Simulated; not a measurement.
# As4Cr2, PBE: a self-consistent calculation at fixed positions

Program: an electronic-structure code (development build), plane waves with its own PAW datasets. The cell is a known structure type with other elements put in, then strained and with its atoms displaced. It was generated, and needn't be a real material.

## Input

Lengths are in Å, energies in eV and positions fractional. Keys for the starting density, mixing and convergence are left out.

```yaml
crystal:
  lattice:
    - [-0.015868, 3.378832, 0.068584]
    - [4.383997, -1.710893, -0.081408]
    - [-0.591881, 1.552938, -6.30346]
  atoms:
    - { symbol: As, position: [0.586062, 0.783284, 0.606184] }
    - { symbol: As, position: [0.387489, 0.193448, 0.398557] }
    - { symbol: As, position: [0.170248, 0.261373, 0.985958] }
    - { symbol: As, position: [0.934782, 0.739446, 0.030847] }
    - { symbol: Cr, position: [0.832013, 0.346855, 0.693507] }
    - { symbol: Cr, position: [0.199672, 0.597557, 0.289285] }
kpoints:
  mp_grid: { grid: [6, 4, 3], shift: [0.0, 0.0, 0.5] }
magnetization:
  spin_polarized: false
scf:
  occupations: { method: fermi_dirac }
  lower_state_search: "off"
hamiltonian:
  pseudopotentials: { kind: paw }
  xc: pbe
basis:
  ecutwfc: 420
```

## Result

- Free energy: -26180.1102 eV per cell, -4363.3517 eV per atom (its zero depends on the PAW datasets)
- Energy extrapolated to zero smearing: -26180.0448 eV per cell
- Valence electrons: 88
- k-points at the start of the run: 38
- Spin: not polarised

Electrons near each atom are the smooth valence density's integral over a sphere (radii in Å: As 1.40, Cr 1.40). The spheres may overlap, only waves up to 11 Å⁻¹ are summed, and the values aren't ionic charges.

| Atom | Electrons |
|---|---|
| As 1 | 14.15 |
| As 2 | 14.21 |
| As 3 | 14.40 |
| As 4 | 14.35 |
| Cr 5 | 13.61 |
| Cr 6 | 13.78 |

Long-wave Fourier components of the smooth valence density, as its integral over the cell times exp(-iG·r), in electrons:

| h k l | d, Å | Re | Im |
|---|---|---|---|
| 0 0 1 | 6.340 | -2.25 | -1.50 |
| 0 1 0 | 4.362 | -10.8 | -2.30 |
| 0 1 -1 | 3.738 | -6.49 | -0.73 |
| 0 1 1 | 3.464 | 1.73 | 3.04 |
| 0 0 2 | 3.170 | 9.25 | -4.01 |
| 1 0 0 | 3.093 | 5.46 | -7.06 |
| 1 -1 0 | 3.076 | 1.62 | 0.86 |
| 1 -1 1 | 3.062 | 4.09 | -6.29 |
| 1 0 1 | 2.996 | 2.48 | -4.94 |
| 0 1 -2 | 2.670 | -5.12 | -1.19 |
| 1 0 -1 | 2.604 | 41.8 | -3.34 |
| 1 -1 -1 | 2.545 | 16.8 | -3.04 |
| 1 -1 2 | 2.520 | 32.9 | -4.68 |
| 0 1 2 | 2.470 | 23.9 | 1.20 |

This state isn't known to be the ground state.
